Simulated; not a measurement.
# GeS4SrLi2, PBE: a self-consistent calculation at fixed positions

Program: an electronic-structure code (development build), plane waves with its own PAW datasets. The cell is strained, with displaced atoms. It was generated, and needn't be a real material.

## Input

Lengths are in Å, energies in eV and positions fractional. Keys for the starting density, mixing and convergence are left out.

```yaml
crystal:
  lattice:
    - [-3.316539, 3.192125, 3.861013]
    - [3.377213, -3.300723, 4.003881]
    - [3.31396, 3.298144, -3.952672]
  atoms:
    - { symbol: Ge, position: [0.491216, 0.516848, 0.041666] }
    - { symbol: S, position: [0.137053, 0.536356, 0.987953] }
    - { symbol: S, position: [0.429261, 0.450925, 0.588025] }
    - { symbol: S, position: [0.541623, 0.138409, 0.014553] }
    - { symbol: S, position: [0.835772, 0.822461, 0.381281] }
    - { symbol: Sr, position: [0.047132, 0.032677, 0.036181] }
    - { symbol: Li, position: [0.732626, 0.222031, 0.49887] }
    - { symbol: Li, position: [0.23062, 0.736913, 0.486208] }
kpoints:
  mp_grid: { grid: [4, 4, 4], shift: [0.5, 0.5, 0.0] }
magnetization:
  spin_polarized: false
scf:
  occupations: { method: fermi_dirac }
  lower_state_search: "off"
hamiltonian:
  pseudopotentials: { kind: paw }
  xc: pbe
basis:
  ecutwfc: 420
```

## Result

- Free energy: -11865.6286 eV per cell, -1483.2036 eV per atom (its zero depends on the PAW datasets)
- Energy extrapolated to zero smearing: -11865.6286 eV per cell
- Valence electrons: 54
- k-points at the start of the run: 32
- Spin: not polarised

Electrons near each atom are the smooth valence density's integral over a sphere (radii in Å: Ge 1.40, S 1.32, Sr 1.40, Li 1.40). The spheres may overlap, only waves up to 11 Å⁻¹ are summed, and the values aren't ionic charges.

| Atom | Electrons |
|---|---|
| Ge 1 | 13.62 |
| S 2 | 5.56 |
| S 3 | 5.34 |
| S 4 | 5.33 |
| S 5 | 5.62 |
| Sr 6 | 8.02 |
| Li 7 | 2.74 |
| Li 8 | 2.78 |

Long-wave Fourier components of the smooth valence density, as its integral over the cell times exp(-iG·r), in electrons:

| h k l | d, Å | Re | Im |
|---|---|---|---|
| 0 1 0 | 5.134 | -8.53 | 0.01 |
| 0 1 -1 | 5.074 | -7.24 | -1.73 |
| 1 0 -1 | 5.057 | -7.72 | -4.48 |
| 1 0 0 | 4.937 | -8.24 | -3.06 |
| 1 -1 0 | 4.659 | 15.2 | 1.60 |
| 0 0 1 | 4.657 | 15.0 | -5.48 |
| 1 1 -1 | 3.931 | 7.19 | -0.88 |
| 1 -1 -1 | 3.345 | 8.79 | 4.97 |
| 1 -1 1 | 3.244 | 8.11 | -2.99 |
| 0 2 -1 | 3.051 | 18.8 | -9.08 |
| 1 1 -2 | 3.018 | 15.8 | 13.7 |
| 1 1 0 | 2.990 | 15.2 | 7.03 |
| 2 0 -1 | 2.960 | 17.5 | -6.27 |
| 1 -2 0 | 2.806 | -4.45 | -7.08 |

This state isn't known to be the ground state.
